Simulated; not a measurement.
# Bi2Co2O6, r2SCAN: a self-consistent calculation at fixed positions

Program: an electronic-structure code (development build), plane waves with its own PAW datasets. The cell is a known structure type with other elements put in, at an estimated volume. It was generated, and needn't be a real material.

## Input

Lengths are in Å, energies in eV and positions fractional. Keys for the starting density, mixing and convergence are left out.

```yaml
crystal:
  lattice:
    - [2.73710886, 4.74080903, 0.0]
    - [-2.73710886, 4.74080903, 0.0]
    - [-2.73710886, 1.58026639, 4.53766195]
  atoms:
    - { symbol: Bi, position: [0.0006, 0.9988, 0.0018] }
    - { symbol: Bi, position: [0.5006, 0.9988, 0.5018] }
    - { symbol: Co, position: [0.2207, 0.5586, 0.6621] }
    - { symbol: Co, position: [0.7207, 0.5586, 0.1621] }
    - { symbol: O, position: [0.4017, 0.6623, 0.8638] }
    - { symbol: O, position: [0.936, 0.5379, 0.8638] }
    - { symbol: O, position: [0.5261, 0.0722, 0.8638] }
    - { symbol: O, position: [0.436, 0.6623, 0.3638] }
    - { symbol: O, position: [0.0261, 0.5379, 0.3638] }
    - { symbol: O, position: [0.9017, 0.0722, 0.3638] }
kpoints:
  mp_grid: { grid: [4, 5, 4], shift: [0.0, 0.0, 0.5] }
magnetization:
  spin_polarized: false
scf:
  occupations: { method: fermi_dirac }
  lower_state_search: "off"
hamiltonian:
  pseudopotentials: { kind: paw }
  xc: r2scan
basis:
  ecutwfc: 500
```

## Result

- Free energy: -38492.8713 eV per cell, -3849.2871 eV per atom (its zero depends on the PAW datasets)
- Energy extrapolated to zero smearing: -38492.8584 eV per cell
- Valence electrons: 100
- k-points at the start of the run: 40
- Spin: not polarised

Electrons near each atom are the smooth valence density's integral over a sphere (radii in Å: Bi 1.40, Co 1.39, O 0.95). The spheres may overlap, only waves up to 11 Å⁻¹ are summed, and the values aren't ionic charges.

| Atom | Electrons |
|---|---|
| Bi 1 | 12.67 |
| Bi 2 | 12.67 |
| Co 3 | 17.24 |
| Co 4 | 17.24 |
| O 5 | 5.70 |
| O 6 | 5.70 |
| O 7 | 5.70 |
| O 8 | 5.70 |
| O 9 | 5.70 |
| O 10 | 5.70 |

Long-wave Fourier components of the smooth valence density, as the integral over the cell of the density times exp(-iG·r), in electrons:

| h k l | d, Å | Re | Im |
|---|---|---|---|
| 1 0 -1 | 3.890 | -12.3 | 16.6 |
| 1 1 1 | 3.890 | -12.3 | -16.6 |
| 0 1 0 | 3.890 | -12.3 | 16.6 |
| 0 1 2 | 2.765 | 27.2 | 10.1 |
| 1 0 1 | 2.765 | 27.2 | 10.1 |
| 1 1 -1 | 2.765 | 27.2 | -10.1 |
| 1 -1 -1 | 2.737 | 28.5 | 0.00 |
| 2 1 0 | 2.737 | 28.5 | 0.00 |
| 1 2 1 | 2.737 | 28.5 | 0.00 |
| 1 -1 0 | 2.344 | -8.11 | 7.00 |
| 1 -1 -2 | 2.344 | 8.11 | 7.00 |
| 2 1 1 | 2.344 | 8.11 | -7.00 |
| 2 1 -1 | 2.344 | -8.11 | -7.00 |
| 1 2 0 | 2.344 | 8.11 | 7.00 |

This state isn't known to be the ground state. Spin polarisation was switched off, and a magnetic state may lie much lower.
